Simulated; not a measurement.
# La6Se8, r2SCAN: a self-consistent calculation at fixed positions

Program: an electronic-structure code (development build), plane waves with its own PAW datasets. The cell is a known structure type with other elements put in, then strained and with its atoms displaced. It was generated, and needn't be a real material.

## Input

Lengths are in Å, energies in eV and positions fractional. Keys for the starting density, mixing and convergence are left out.

```yaml
crystal:
  lattice:
    - [-4.256774, 4.756532, 4.225104]
    - [4.435208, -4.915632, 4.562638]
    - [4.130561, 4.789418, -4.384204]
  atoms:
    - { symbol: La, position: [0.228914, 0.603417, 0.371337] }
    - { symbol: La, position: [0.370045, 0.250374, 0.638472] }
    - { symbol: La, position: [0.757307, 0.869983, 0.129962] }
    - { symbol: La, position: [0.117442, 0.729972, 0.853231] }
    - { symbol: La, position: [0.635502, 0.355935, 0.239633] }
    - { symbol: La, position: [0.888164, 0.130301, 0.779295] }
    - { symbol: Se, position: [0.14787, 0.158079, 0.150972] }
    - { symbol: Se, position: [0.819638, 0.505198, 0.006081] }
    - { symbol: Se, position: [0.498421, 0.002795, 0.339192] }
    - { symbol: Se, position: [0.014472, 0.838961, 0.516662] }
    - { symbol: Se, position: [0.339213, 0.492658, 0.009945] }
    - { symbol: Se, position: [0.682093, 0.664851, 0.659484] }
    - { symbol: Se, position: [0.001406, 0.341453, 0.499417] }
    - { symbol: Se, position: [0.505953, 0.998903, 0.858035] }
kpoints:
  mp_grid: { grid: [3, 3, 3], shift: [0.0, 0.5, 0.5] }
magnetization:
  spin_polarized: false
scf:
  occupations: { method: fermi_dirac }
  lower_state_search: "off"
hamiltonian:
  pseudopotentials: { kind: paw }
  xc: r2scan
basis:
  ecutwfc: 500
```

## Result

- Free energy: -81443.3226 eV per cell, -5817.3802 eV per atom (its zero depends on the PAW datasets)
- Energy extrapolated to zero smearing: -81443.1773 eV per cell
- Valence electrons: 194
- k-points at the start of the run: 14
- Spin: not polarised

Electrons near each atom are the smooth valence density's integral over a sphere (radii in Å: La 1.40, Se 1.40). The spheres may overlap, only waves up to 11 Å⁻¹ are summed, and the values aren't ionic charges.

| Atom | Electrons |
|---|---|
| La 1 | 8.21 |
| La 2 | 8.18 |
| La 3 | 8.20 |
| La 4 | 8.22 |
| La 5 | 8.25 |
| La 6 | 8.20 |
| Se 7 | 15.22 |
| Se 8 | 15.24 |
| Se 9 | 15.15 |
| Se 10 | 15.21 |
| Se 11 | 15.23 |
| Se 12 | 15.18 |
| Se 13 | 15.26 |
| Se 14 | 15.26 |

Long-wave Fourier components of the smooth valence density, as its integral over the cell times exp(-iG·r), in electrons:

| h k l | d, Å | Re | Im |
|---|---|---|---|
| 0 1 -1 | 6.571 | 4.71 | -3.55 |
| 1 -1 0 | 6.457 | 0.29 | -2.22 |
| 1 0 0 | 6.353 | 3.91 | 1.43 |
| 0 0 1 | 6.287 | 3.80 | 0.24 |
| 0 1 0 | 6.256 | -1.10 | -1.49 |
| 1 0 -1 | 6.008 | -4.67 | 0.30 |
| 1 -1 1 | 4.769 | 6.63 | 4.75 |
| 1 1 -1 | 4.389 | 2.68 | -0.56 |
| 1 -1 -1 | 4.279 | 0.36 | -0.69 |
| 1 -2 1 | 3.876 | 18.3 | 10.2 |
| 0 1 -2 | 3.743 | -25.6 | -11.2 |
| 2 -1 0 | 3.728 | 30.6 | -4.35 |
| 0 2 -1 | 3.724 | 25.3 | -4.83 |
| 1 0 1 | 3.715 | -26.6 | -1.53 |

This state isn't known to be the ground state.
